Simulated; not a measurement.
# IrSe3N, LDA with spin-orbit coupling: a self-consistent calculation at fixed positions

Program: an electronic-structure code (development build), plane waves with its own PAW datasets. The cell is a known structure type with other elements put in, at an estimated volume. It was generated, and needn't be a real material.

## Input

Lengths are in Å, energies in eV and positions fractional. Keys for the starting density, mixing and convergence are left out.

```yaml
crystal:
  lattice:
    - [4.588186, 0.0, 0.0]
    - [0.0, 4.588186, 0.0]
    - [0.0, 0.0, 4.588186]
  atoms:
    - { symbol: Ir, position: [0.0, 0.0, 0.0], spin: 1, spin_axis: [0.0, 0.0, 1.0] }
    - { symbol: Se, position: [0.0, 0.5, 0.5] }
    - { symbol: Se, position: [0.5, 0.0, 0.5] }
    - { symbol: Se, position: [0.5, 0.5, 0.0] }
    - { symbol: "N", position: [0.5, 0.5, 0.5] }
kpoints:
  mp_grid: { grid: [4, 4, 4], shift: [0.5, 0.5, 0.5] }
magnetization:
  noncollinear: true
  spin_orbit: true
scf:
  occupations: { method: fermi_dirac }
hamiltonian:
  pseudopotentials: { kind: paw_fr }
  xc: lda
basis:
  ecutwfc: 420
```

## Result

- Free energy: -28210.7248 eV per cell, -5642.1450 eV per atom (its zero depends on the PAW datasets)
- Energy extrapolated to zero smearing: -28210.6186 eV per cell
- Valence electrons: 70
- k-points at the start of the run: 6
- Spin: spinor wavefunctions, with every site's spin moment under 0.01 μB

Electrons near each atom are the smooth valence density's integral over a sphere (radii in Å: Ir 1.40, Se 1.40, N 1.02). The spheres may overlap, only waves up to 11 Å⁻¹ are summed, and the values aren't ionic charges.

| Atom | Electrons |
|---|---|
| Ir 1 | 15.34 |
| Se 2 | 14.66 |
| Se 3 | 14.66 |
| Se 4 | 14.66 |
| N 5 | 4.57 |

Long-wave Fourier components of the smooth valence density, as its integral over the cell times exp(-iG·r), in electrons:

| h k l | d, Å | Re | Im |
|---|---|---|---|
| 0 0 1 | 4.588 | -3.97 | 0.00 |
| 0 1 0 | 4.588 | -3.97 | 0.00 |
| 1 0 0 | 4.588 | -3.97 | 0.00 |
| 0 1 1 | 3.244 | 2.68 | 0.00 |
| 0 1 -1 | 3.244 | 2.68 | 0.00 |
| 1 0 1 | 3.244 | 2.68 | 0.00 |
| 1 0 -1 | 3.244 | 2.68 | 0.00 |
| 1 1 0 | 3.244 | 2.68 | 0.00 |
| 1 -1 0 | 3.244 | 2.68 | 0.00 |
| 1 1 1 | 2.649 | 35.3 | 0.00 |
| 1 1 -1 | 2.649 | 35.3 | 0.00 |
| 1 -1 1 | 2.649 | 35.3 | 0.00 |
| 1 -1 -1 | 2.649 | 35.3 | 0.00 |
| 0 0 2 | 2.294 | 36.1 | 0.00 |

This state isn't known to be the ground state.
